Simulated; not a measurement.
# Fe2F4, r2SCAN: a self-consistent calculation at fixed positions

Program: an electronic-structure code (development build), plane waves with its own PAW datasets. The cell is a known structure type with other elements put in, at an estimated volume. It was generated, and needn't be a real material.

## Input

Lengths are in Å, energies in eV and positions fractional. Keys for the starting density, mixing and convergence are left out.

```yaml
crystal:
  lattice:
    - [4.77998108, 0.0, 0.0]
    - [0.0, 4.77998108, 0.0]
    - [0.0, 0.0, 3.14212857]
  atoms:
    - { symbol: Fe, position: [0.0, 0.0, 0.0], spin: 4.0 }
    - { symbol: Fe, position: [0.5, 0.5, 0.5], spin: -4.0 }
    - { symbol: F, position: [0.304, 0.304, 0.0] }
    - { symbol: F, position: [0.696, 0.696, 0.0] }
    - { symbol: F, position: [0.804, 0.196, 0.5] }
    - { symbol: F, position: [0.196, 0.804, 0.5] }
kpoints:
  mp_grid: { grid: [4, 4, 6], shift: [0.5, 0.5, 0.5] }
magnetization:
  spin_polarized: true
scf:
  occupations: { method: fermi_dirac, width: 0.0682 }
hamiltonian:
  pseudopotentials: { kind: paw }
  xc: r2scan
basis:
  ecutwfc: 500
```

## Result

- Free energy: -12213.2930 eV per cell, -2035.5488 eV per atom (its zero depends on the PAW datasets)
- Energy extrapolated to zero smearing: -12213.2928 eV per cell
- Valence electrons: 60
- k-points at the start of the run: 18
- Spin: collinear
- Total spin moment of the cell: about 0.0 μB

Electrons near each atom are the smooth valence density's integral over a sphere (radii in Å: Fe 1.40, F 0.96). The spheres may overlap, only waves up to 11 Å⁻¹ are summed, and the values aren't ionic charges. The spin moments are the program's own, from other spheres that don't overlap.

| Atom | Electrons | Spin moment, μB |
|---|---|---|
| Fe 1 | 15.44 | 3.44 |
| Fe 2 | 15.44 | -3.44 |
| F 3 | 6.78 | -0.02 |
| F 4 | 6.78 | -0.02 |
| F 5 | 6.78 | 0.02 |
| F 6 | 6.78 | 0.02 |

Long-wave Fourier components of the smooth valence density, as its integral over the cell times exp(-iG·r), in electrons:

| h k l | d, Å | Re | Im |
|---|---|---|---|
| 1 1 0 | 3.380 | 26.5 | 0.00 |
| 1 -1 0 | 3.380 | 26.5 | 0.00 |
| 0 1 1 | 2.626 | 14.2 | 0.00 |
| 0 1 -1 | 2.626 | 14.2 | 0.00 |
| 1 0 1 | 2.626 | 14.2 | 0.00 |
| 1 0 -1 | 2.626 | 14.2 | 0.00 |
| 0 2 0 | 2.390 | 5.01 | 0.00 |
| 2 0 0 | 2.390 | 5.01 | 0.00 |
| 1 1 1 | 2.301 | -16.2 | 0.00 |
| 1 1 -1 | 2.301 | -16.2 | 0.00 |
| 1 -1 1 | 2.301 | 16.2 | 0.00 |
| 1 -1 -1 | 2.301 | 16.2 | 0.00 |
| 1 2 0 | 2.138 | 10.4 | 0.00 |
| 1 -2 0 | 2.138 | -10.4 | 0.00 |

This state isn't known to be the ground state.
